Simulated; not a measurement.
# O8Li2Fe2P2, a composed functional: a self-consistent calculation at fixed positions

Program: an electronic-structure code (development build), plane waves with its own PAW datasets. The cell is disordered. It was generated, and needn't be a real material.

## Input

Lengths are in Å, energies in eV and positions fractional. Keys for the starting density, mixing and convergence are left out.

```yaml
crystal:
  lattice:
    - [4.554231, -1.025192, 0.452029]
    - [-0.462231, 5.393042, 0.107175]
    - [1.404355, 0.928468, 6.408793]
  atoms:
    - { symbol: O, position: [0.494652, 0.630961, 0.320908] }
    - { symbol: O, position: [0.952957, 0.78648, 0.468392] }
    - { symbol: O, position: [0.035491, 0.385304, 0.657253] }
    - { symbol: O, position: [0.624333, 0.704909, 0.706326] }
    - { symbol: Li, position: [0.095722, 0.229048, 0.352426] }
    - { symbol: Li, position: [0.831167, 0.03085, 0.0656] }
    - { symbol: Fe, position: [0.605918, 0.365593, 0.553146] }
    - { symbol: Fe, position: [0.640258, 0.486141, 0.01992] }
    - { symbol: P, position: [0.391205, 0.052999, 0.923159] }
    - { symbol: P, position: [0.432035, 0.95919, 0.425404] }
    - { symbol: O, position: [0.96714, 0.868496, 0.759251] }
    - { symbol: O, position: [0.261596, 0.729613, 0.735799] }
    - { symbol: O, position: [0.217676, 0.749661, 0.236988] }
    - { symbol: O, position: [0.139107, 0.641584, 0.018212] }
kpoints:
  mp_grid: { grid: [4, 4, 3], shift: [0.5, 0.5, 0.5] }
magnetization:
  spin_polarized: false
scf:
  occupations: { method: methfessel_paxton, width: 0.2234 }
  lower_state_search: "off"
hamiltonian:
  pseudopotentials: { kind: paw }
  xc: { exchange: r2scan, correlation: pbe }
basis:
  ecutwfc: 500
```

## Result

- Free energy: -15413.4191 eV per cell, -1100.9585 eV per atom (its zero depends on the PAW datasets)
- Energy extrapolated to zero smearing: -15413.4153 eV per cell
- Valence electrons: 96
- k-points at the start of the run: 24
- Spin: not polarised

Electrons near each atom are the smooth valence density's integral over a sphere (radii in Å: O 0.95, Li 1.40, Fe 1.40, P 1.39). The spheres may overlap, only waves up to 11 Å⁻¹ are summed, and the values aren't ionic charges.

| Atom | Electrons |
|---|---|
| O 1 | 5.53 |
| O 2 | 5.48 |
| O 3 | 5.39 |
| O 4 | 5.51 |
| Li 5 | 2.75 |
| Li 6 | 2.82 |
| Fe 7 | 15.29 |
| Fe 8 | 15.09 |
| P 9 | 4.34 |
| P 10 | 4.53 |
| O 11 | 5.45 |
| O 12 | 5.49 |
| O 13 | 5.51 |
| O 14 | 5.51 |

Long-wave Fourier components of the smooth valence density, as its integral over the cell times exp(-iG·r), in electrons:

| h k l | d, Å | Re | Im |
|---|---|---|---|
| 0 0 1 | 6.196 | -5.16 | 8.90 |
| 0 1 0 | 5.015 | -22.4 | 14.4 |
| 0 1 1 | 4.457 | -1.55 | 5.13 |
| 1 0 0 | 4.227 | -10.6 | 6.95 |
| 1 0 1 | 4.191 | -4.09 | 2.44 |
| 1 -1 0 | 4.002 | 2.76 | -19.7 |
| 1 -1 1 | 3.561 | 2.38 | 1.48 |
| 0 1 -1 | 3.508 | -4.09 | 6.30 |
| 1 -1 -1 | 3.193 | -3.69 | -0.61 |
| 0 0 2 | 3.098 | 10.2 | -9.96 |
| 1 0 -1 | 3.056 | 5.12 | -4.02 |
| 1 0 2 | 3.015 | -1.93 | 19.2 |
| 0 1 2 | 2.974 | -20.4 | -4.56 |
| 1 1 1 | 2.955 | -0.47 | -6.50 |

This state isn't known to be the ground state.
